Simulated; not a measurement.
# PtSn2, a composed functional: a self-consistent calculation at fixed positions

Program: an electronic-structure code (development build), plane waves with its own PAW datasets. The cell matches entry 1523389 of the Crystallography Open Database, at 0.970 times its volume per atom.

## Input

Lengths are in Å, energies in eV and positions fractional. Keys for the starting density, mixing and convergence are left out.

```yaml
crystal:
  lattice:
    - [0.0, 3.18391048, 3.18391048]
    - [3.18391048, 0.0, 3.18391048]
    - [3.18391048, 3.18391048, 0.0]
  atoms:
    - { symbol: Pt, position: [0.0, 0.0, 0.0] }
    - { symbol: Sn, position: [0.25, 0.25, 0.25] }
    - { symbol: Sn, position: [0.75, 0.75, 0.75] }
kpoints:
  mp_grid: { grid: [5, 5, 5], shift: [0.0, 0.0, 0.0] }
magnetization:
  spin_polarized: false
scf:
  occupations: { method: fermi_dirac, width: 0.0194 }
  lower_state_search: "off"
hamiltonian:
  pseudopotentials: { kind: paw }
  xc: { exchange: { rpw86: 0.23, b88: 0.77 }, correlation: pbe }
basis:
  ecutwfc: 420
```

## Result

- Free energy: -24675.0759 eV per cell, -8225.0253 eV per atom (its zero depends on the PAW datasets)
- Energy extrapolated to zero smearing: -24675.0732 eV per cell
- Valence electrons: 46
- k-points at the start of the run: 10
- Spin: not polarised

Electrons near each atom are the smooth valence density's integral over a sphere (radii in Å: Pt 1.40, Sn 1.40). The spheres may overlap, only waves up to 11 Å⁻¹ are summed, and the values aren't ionic charges.

| Atom | Electrons |
|---|---|
| Pt 1 | 17.18 |
| Sn 2 | 12.36 |
| Sn 3 | 12.36 |

Long-wave Fourier components of the smooth valence density, as its integral over the cell times exp(-iG·r), in electrons:

| h k l | d, Å | Re | Im |
|---|---|---|---|
| 1 1 1 | 3.676 | 12.8 | 0.00 |
| 0 0 1 | 3.676 | 12.8 | 0.00 |
| 0 1 0 | 3.676 | 12.8 | 0.00 |
| 1 0 0 | 3.676 | 12.8 | 0.00 |
| 0 1 1 | 3.184 | -5.67 | 0.00 |
| 1 0 1 | 3.184 | -5.67 | 0.00 |
| 1 1 0 | 3.184 | -5.67 | 0.00 |
| 1 2 1 | 2.251 | 19.8 | 0.00 |
| 2 1 1 | 2.251 | 19.8 | 0.00 |
| 0 1 -1 | 2.251 | 19.8 | 0.00 |
| 1 0 -1 | 2.251 | 19.8 | 0.00 |
| 1 1 2 | 2.251 | 19.8 | 0.00 |
| 1 -1 0 | 2.251 | 19.8 | 0.00 |
| 0 1 2 | 1.920 | 5.80 | 0.00 |

This state isn't known to be the ground state.
